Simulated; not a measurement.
# Se6P2Hg2, r2SCAN50: a self-consistent calculation at fixed positions

Program: an electronic-structure code (development build), plane waves with its own PAW datasets. The cell is a known structure type with other elements put in, at an estimated volume. It was generated, and needn't be a real material.

## Input

Lengths are in Å, energies in eV and positions fractional. Keys for the starting density, mixing and convergence are left out.

```yaml
crystal:
  lattice:
    - [6.59265, 0.0, 0.0]
    - [-3.216405, 5.766882, 0.0]
    - [-2.032101, -2.064094, 6.933566]
  atoms:
    - { symbol: Se, position: [0.0761, 0.3345, 0.1901] }
    - { symbol: Se, position: [0.9239, 0.6655, 0.8099] }
    - { symbol: Se, position: [0.2883, 0.2543, 0.7368] }
    - { symbol: Se, position: [0.7117, 0.7457, 0.2632] }
    - { symbol: Se, position: [0.5024, 0.1401, 0.2804] }
    - { symbol: Se, position: [0.4976, 0.8599, 0.7196] }
    - { symbol: P, position: [0.4546, 0.4375, 0.3312] }
    - { symbol: P, position: [0.5454, 0.5625, 0.6688] }
    - { symbol: Hg, position: [0.8822, 0.2511, 0.661] }
    - { symbol: Hg, position: [0.1178, 0.7489, 0.339] }
kpoints:
  mp_grid: { grid: [2, 2, 2], shift: [0, 0, 0] }
magnetization:
  spin_polarized: false
scf:
  occupations: { method: fermi_dirac }
hamiltonian:
  pseudopotentials: { kind: paw }
  xc: r2scan50
basis:
  ecutwfc: 500
```

## Result

The hybrid ran on the mesh above. Its free energy and density were then corrected to a 4×3×3 mesh, by adding the change that an r2SCAN run showed between the two meshes.

- Free energy: -62024.9476 eV per cell, -6202.4948 eV per atom (its zero depends on the PAW datasets)
- Valence electrons: 146
- k-points at the start of the run: 8
- Spin: not polarised

Electrons near each atom are the smooth valence density's integral over a sphere (radii in Å: Se 1.40, P 1.39, Hg 1.40). The spheres may overlap, only waves up to 11 Å⁻¹ are summed, and the values aren't ionic charges.

| Atom | Electrons |
|---|---|
| Se 1 | 15.12 |
| Se 2 | 15.12 |
| Se 3 | 15.14 |
| Se 4 | 15.14 |
| Se 5 | 15.12 |
| Se 6 | 15.12 |
| P 7 | 5.16 |
| P 8 | 5.16 |
| Hg 9 | 18.48 |
| Hg 10 | 18.48 |

Long-wave Fourier components of the smooth valence density, as the integral over the cell of the density times exp(-iG·r), in electrons:

| h k l | d, Å | Re | Im |
|---|---|---|---|
| 0 0 1 | 6.934 | -20.2 | 0.00 |
| 1 -1 0 | 5.660 | -8.33 | 0.00 |
| 0 1 0 | 5.527 | -3.92 | 0.00 |
| 1 0 0 | 5.344 | 8.58 | 0.00 |
| 1 0 -1 | 5.290 | 10.4 | 0.00 |
| 0 1 -1 | 5.087 | -15.8 | 0.00 |
| 1 -1 -1 | 4.621 | 19.3 | 0.00 |
| 1 -1 1 | 4.181 | -0.51 | 0.00 |
| 0 1 1 | 3.823 | 3.89 | 0.00 |
| 1 0 1 | 3.630 | -0.20 | 0.00 |
| 1 0 -2 | 3.580 | -1.27 | 0.00 |
| 0 0 2 | 3.467 | -76.5 | 0.00 |
| 0 1 -2 | 3.407 | 31.7 | 0.00 |
| 1 1 -1 | 3.332 | -33.1 | 0.00 |

This state isn't known to be the ground state.
